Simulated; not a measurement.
# Os4V2, PBE with spin-orbit coupling: a self-consistent calculation at fixed positions

Program: an electronic-structure code (development build), plane waves with its own PAW datasets. The cell is a known structure type with other elements put in, then strained and with its atoms displaced. It was generated, and needn't be a real material.

## Input

Lengths are in Å, energies in eV and positions fractional. Keys for the starting density, mixing and convergence are left out.

```yaml
crystal:
  lattice:
    - [0.013692, 3.656533, 3.412381]
    - [3.408738, 0.147195, 3.278877]
    - [3.557709, 3.672, -0.001775]
  atoms:
    - { symbol: Os, position: [0.619135, 0.61563, 0.653732], spin: 2, spin_axis: [0.69584, 0.7182, -0.00035] }
    - { symbol: Os, position: [0.125552, 0.597039, 0.641768], spin: 2, spin_axis: [0.69584, 0.7182, -0.00035] }
    - { symbol: Os, position: [0.696342, 0.608518, 0.108581], spin: 2, spin_axis: [0.69584, 0.7182, -0.00035] }
    - { symbol: Os, position: [0.642634, 0.158897, 0.619062], spin: 2, spin_axis: [0.69584, 0.7182, -0.00035] }
    - { symbol: V, position: [0.016027, 0.011467, 0.990185], spin: 2, spin_axis: [0.69584, 0.7182, -0.00035] }
    - { symbol: V, position: [0.22258, 0.224813, 0.269794], spin: 2, spin_axis: [0.69584, 0.7182, -0.00035] }
kpoints:
  mp_grid: { grid: [5, 5, 5], shift: [0.5, 0.5, 0.5] }
magnetization:
  noncollinear: true
  spin_orbit: true
scf:
  occupations: { method: fermi_dirac, width: 0.013 }
hamiltonian:
  pseudopotentials: { kind: paw_fr }
  xc: pbe
basis:
  ecutwfc: 420
```

## Result

- Free energy: -51475.9260 eV per cell, -8579.3210 eV per atom (its zero depends on the PAW datasets)
- Energy extrapolated to zero smearing: -51475.9242 eV per cell
- Valence electrons: 90
- k-points at the start of the run: 125
- Spin: spinor wavefunctions, with every site's spin moment under 0.01 μB

Electrons near each atom are the smooth valence density's integral over a sphere (radii in Å: Os 1.40, V 1.40). The spheres may overlap, only waves up to 11 Å⁻¹ are summed, and the values aren't ionic charges.

| Atom | Electrons |
|---|---|
| Os 1 | 15.71 |
| Os 2 | 15.82 |
| Os 3 | 15.80 |
| Os 4 | 15.99 |
| V 5 | 12.33 |
| V 6 | 12.33 |

Long-wave Fourier components of the smooth valence density, as its integral over the cell times exp(-iG·r), in electrons:

| h k l | d, Å | Re | Im |
|---|---|---|---|
| 0 0 1 | 4.064 | -4.59 | 9.78 |
| 1 1 1 | 4.056 | -10.9 | -4.07 |
| 1 0 0 | 4.047 | 0.35 | 8.73 |
| 0 1 0 | 3.838 | -8.89 | 1.13 |
| 1 0 1 | 3.586 | 2.47 | -1.36 |
| 0 1 1 | 3.471 | -0.85 | -0.69 |
| 1 1 0 | 3.343 | -0.61 | -4.57 |
| 1 1 2 | 2.555 | 14.7 | 1.09 |
| 2 1 1 | 2.494 | 11.3 | -6.47 |
| 1 0 -1 | 2.459 | 14.5 | 4.44 |
| 1 -1 0 | 2.437 | 13.0 | -3.49 |
| 0 1 -1 | 2.398 | 13.1 | 6.36 |
| 1 2 1 | 2.360 | 13.5 | 5.35 |
| 2 1 2 | 2.186 | 13.7 | -16.8 |

This state isn't known to be the ground state.
